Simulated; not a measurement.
# SiCaO4Li2, a composed functional: a self-consistent calculation at fixed positions

Program: an electronic-structure code (development build), plane waves with its own PAW datasets. The cell is strained, with displaced atoms. It was generated, and needn't be a real material.

## Input

Lengths are in Å, energies in eV and positions fractional. Keys for the starting density, mixing and convergence are left out.

```yaml
crystal:
  lattice:
    - [-2.448316, 2.441827, 3.177043]
    - [2.324791, -2.478026, 3.109091]
    - [2.508656, 2.538365, -3.205211]
  atoms:
    - { symbol: Si, position: [0.01134, 0.982701, 0.027311] }
    - { symbol: Ca, position: [0.471589, 0.505503, 0.005487] }
    - { symbol: O, position: [0.338709, 0.304077, 0.422012] }
    - { symbol: O, position: [0.66678, 0.016217, 0.014084] }
    - { symbol: O, position: [0.884284, 0.887678, 0.545777] }
    - { symbol: O, position: [0.097546, 0.704188, 0.042917] }
    - { symbol: Li, position: [0.780289, 0.224209, 0.573663] }
    - { symbol: Li, position: [0.239969, 0.737574, 0.49417] }
kpoints:
  mp_grid: { grid: [5, 5, 5], shift: [0.0, 0.5, 0.0] }
magnetization:
  spin_polarized: false
scf:
  occupations: { method: methfessel_paxton, width: 0.1578 }
  lower_state_search: "off"
hamiltonian:
  pseudopotentials: { kind: paw }
  xc: { exchange: slater, correlation: none }
basis:
  ecutwfc: 420
```

## Result

- Free energy: -4869.7673 eV per cell, -608.7209 eV per atom (its zero depends on the PAW datasets)
- Energy extrapolated to zero smearing: -4869.7673 eV per cell
- Valence electrons: 44
- k-points at the start of the run: 63
- Spin: not polarised

Electrons near each atom are the smooth valence density's integral over a sphere (radii in Å: Si 1.40, Ca 1.40, O 0.95, Li 1.40). The spheres may overlap, only waves up to 11 Å⁻¹ are summed, and the values aren't ionic charges.

| Atom | Electrons |
|---|---|
| Si 1 | 8.12 |
| Ca 2 | 8.98 |
| O 3 | 5.85 |
| O 4 | 5.80 |
| O 5 | 5.74 |
| O 6 | 6.05 |
| Li 7 | 4.56 |
| Li 8 | 3.95 |

Long-wave Fourier components of the smooth valence density, as the integral over the cell of the density times exp(-iG·r), in electrons:

| h k l | d, Å | Re | Im |
|---|---|---|---|
| 0 1 -1 | 3.922 | -2.96 | 3.59 |
| 1 0 -1 | 3.904 | -0.86 | -0.51 |
| 1 0 0 | 3.882 | -1.75 | -0.79 |
| 0 1 0 | 3.758 | 0.87 | 3.32 |
| 0 0 1 | 3.509 | 4.39 | -2.33 |
| 1 -1 0 | 3.425 | 6.46 | 1.80 |
| 1 1 -1 | 3.141 | 2.67 | -0.14 |
| 1 -1 1 | 2.489 | -5.27 | 1.20 |
| 1 -1 -1 | 2.415 | -3.02 | 2.28 |
| 1 1 -2 | 2.384 | 4.18 | 16.5 |
| 2 0 -1 | 2.339 | 8.88 | -11.7 |
| 1 1 0 | 2.300 | 5.83 | 14.0 |
| 0 2 -1 | 2.292 | 10.3 | -8.64 |
| 0 1 -2 | 2.124 | -3.83 | 5.76 |

This state isn't known to be the ground state.
